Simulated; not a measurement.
# O6B2Sc2BaSiAg2Se4, PBE: a self-consistent calculation at fixed positions

Program: an electronic-structure code (development build), plane waves with its own PAW datasets. The cell is a stack of two films. It was generated, and needn't be a real material.

## Input

Lengths are in Å, energies in eV and positions fractional. Keys for the starting density, mixing and convergence are left out.

```yaml
crystal:
  lattice:
    - [5.998335, 0.067803, -0.13868]
    - [-1.664198, -6.792542, 0.041075]
    - [-0.189462, -0.00535, 8.255557]
  atoms:
    - { symbol: O, position: [0.330764, 0.664497, 0.244236] }
    - { symbol: O, position: [0.04322, 0.370408, 0.238768] }
    - { symbol: O, position: [0.691466, 0.015148, 0.204038] }
    - { symbol: O, position: [0.537849, 0.37796, 0.119087] }
    - { symbol: O, position: [0.826416, 0.660006, 0.124808] }
    - { symbol: O, position: [0.184296, 0.018138, 0.160147] }
    - { symbol: B, position: [0.690292, 0.021709, 0.034695] }
    - { symbol: B, position: [0.682305, 0.518595, 0.042056] }
    - { symbol: Sc, position: [0.188179, 0.270504, 0.037903] }
    - { symbol: Sc, position: [0.18366, 0.767228, 0.040731] }
    - { symbol: Ba, position: [0.460675, 0.610214, 0.813961] }
    - { symbol: Si, position: [0.963554, 0.108754, 0.812435] }
    - { symbol: Ag, position: [0.924684, 0.538339, 0.514446] }
    - { symbol: Ag, position: [0.532633, 0.151596, 0.515028] }
    - { symbol: Se, position: [0.307777, 0.419802, 0.457769] }
    - { symbol: Se, position: [0.799201, 0.935241, 0.573306] }
    - { symbol: Se, position: [0.346927, 0.084973, 0.826317] }
    - { symbol: Se, position: [0.930873, 0.480487, 0.80785] }
kpoints:
  mp_grid: { grid: [3, 3, 3], shift: [0.0, 0.0, 0.5] }
magnetization:
  spin_polarized: false
scf:
  occupations: { method: fermi_dirac }
  lower_state_search: "off"
hamiltonian:
  pseudopotentials: { kind: paw }
  xc: pbe
basis:
  ecutwfc: 420
```

## Result

- Free energy: -51627.6794 eV per cell, -2868.2044 eV per atom (its zero depends on the PAW datasets)
- Energy extrapolated to zero smearing: -51627.5454 eV per cell
- Valence electrons: 180
- k-points at the start of the run: 14
- Spin: not polarised

Electrons near each atom are the smooth valence density's integral over a sphere (radii in Å: O 0.95, B 1.15, Sc 1.40, Ba 1.40, Si 1.40, Ag 1.40, Se 1.40). The spheres may overlap, only waves up to 11 Å⁻¹ are summed, and the values aren't ionic charges.

| Atom | Electrons |
|---|---|
| O 1 | 5.38 |
| O 2 | 5.38 |
| O 3 | 5.58 |
| O 4 | 5.81 |
| O 5 | 5.79 |
| O 6 | 5.55 |
| B 7 | 3.10 |
| B 8 | 4.94 |
| Sc 9 | 10.10 |
| Sc 10 | 9.80 |
| Ba 11 | 7.50 |
| Si 12 | 3.40 |
| Ag 13 | 17.91 |
| Ag 14 | 17.98 |
| Se 15 | 14.75 |
| Se 16 | 14.99 |
| Se 17 | 15.15 |
| Se 18 | 15.16 |

Long-wave Fourier components of the smooth valence density, as its integral over the cell times exp(-iG·r), in electrons:

| h k l | d, Å | Re | Im |
|---|---|---|---|
| 0 0 1 | 8.249 | -8.58 | 7.68 |
| 0 1 0 | 6.773 | -14.2 | -17.1 |
| 1 0 0 | 5.806 | 3.77 | -7.90 |
| 0 1 1 | 5.236 | 7.81 | 12.5 |
| 0 1 -1 | 5.233 | 2.28 | 3.22 |
| 1 -1 0 | 5.076 | -12.5 | -12.9 |
| 1 0 -1 | 4.850 | 14.1 | -24.1 |
| 1 0 1 | 4.651 | -3.38 | -19.4 |
| 1 -1 -1 | 4.401 | -5.60 | -0.84 |
| 1 -1 1 | 4.249 | 19.6 | -16.6 |
| 0 0 2 | 4.125 | 26.8 | -13.4 |
| 1 1 0 | 3.949 | -39.0 | 20.1 |
| 1 1 -1 | 3.604 | 6.01 | -20.3 |
| 0 1 2 | 3.524 | 5.84 | -21.5 |

This state isn't known to be the ground state.
